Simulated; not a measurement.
# Cs2Co2H6, PBE: a self-consistent calculation at fixed positions

Program: an electronic-structure code (development build), plane waves with its own PAW datasets. The cell is a known structure type with other elements put in, at an estimated volume. It was generated, and needn't be a real material.

## Input

Lengths are in Å, energies in eV and positions fractional. Keys for the starting density, mixing and convergence are left out.

```yaml
crystal:
  lattice:
    - [5.962735, 0.0, 0.0]
    - [-2.981367, 5.163881, 0.0]
    - [0.0, 0.0, 4.993715]
  atoms:
    - { symbol: Cs, position: [0.3333, 0.6667, 0.75] }
    - { symbol: Cs, position: [0.6666, 0.3333, 0.25] }
    - { symbol: Co, position: [0.0, 0.0, 0.0] }
    - { symbol: Co, position: [0.0, 0.0, 0.5] }
    - { symbol: H, position: [0.1545, 0.8455, 0.25] }
    - { symbol: H, position: [0.309, 0.1545, 0.75] }
    - { symbol: H, position: [0.1545, 0.309, 0.25] }
    - { symbol: H, position: [0.8455, 0.1545, 0.75] }
    - { symbol: H, position: [0.691, 0.8455, 0.25] }
    - { symbol: H, position: [0.8455, 0.691, 0.75] }
kpoints:
  mp_grid: { grid: [4, 4, 4], shift: [0.0, 0.0, 0.0] }
magnetization:
  spin_polarized: false
scf:
  occupations: { method: fermi_dirac, width: 0.0341 }
  lower_state_search: "off"
hamiltonian:
  pseudopotentials: { kind: paw }
  xc: pbe
basis:
  ecutwfc: 420
```

## Result

- Free energy: -21686.6196 eV per cell, -2168.6620 eV per atom (its zero depends on the PAW datasets)
- Energy extrapolated to zero smearing: -21686.5939 eV per cell
- Valence electrons: 58
- k-points at the start of the run: 21
- Spin: not polarised

Electrons near each atom are the smooth valence density's integral over a sphere (radii in Å: Cs 1.40, Co 1.39, H 0.66). The spheres may overlap, only waves up to 11 Å⁻¹ are summed, and the values aren't ionic charges.

| Atom | Electrons |
|---|---|
| Cs 1 | 6.73 |
| Cs 2 | 6.73 |
| Co 3 | 16.38 |
| Co 4 | 16.38 |
| H 5 | 0.58 |
| H 6 | 0.58 |
| H 7 | 0.58 |
| H 8 | 0.58 |
| H 9 | 0.58 |
| H 10 | 0.58 |

Long-wave Fourier components of the smooth valence density, as its integral over the cell times exp(-iG·r), in electrons:

| h k l | d, Å | Re | Im |
|---|---|---|---|
| 0 1 0 | 5.164 | 25.8 | 0.00 |
| 1 0 0 | 5.164 | 25.8 | 0.00 |
| 1 -1 0 | 5.164 | 25.8 | 0.00 |
| 0 1 1 | 3.590 | -5.99 | 0.00 |
| 0 1 -1 | 3.590 | 5.99 | 0.00 |
| 1 -1 1 | 3.590 | -5.99 | 0.00 |
| 1 -1 -1 | 3.590 | 5.99 | 0.00 |
| 1 0 1 | 3.590 | 5.99 | 0.00 |
| 1 0 -1 | 3.590 | -5.99 | 0.00 |
| 1 1 0 | 2.981 | 29.5 | 0.00 |
| 1 -2 0 | 2.981 | 29.5 | 0.00 |
| 2 -1 0 | 2.981 | 29.5 | 0.00 |
| 0 2 0 | 2.582 | 19.1 | 0.00 |
| 2 0 0 | 2.582 | 19.1 | 0.00 |

This state isn't known to be the ground state.
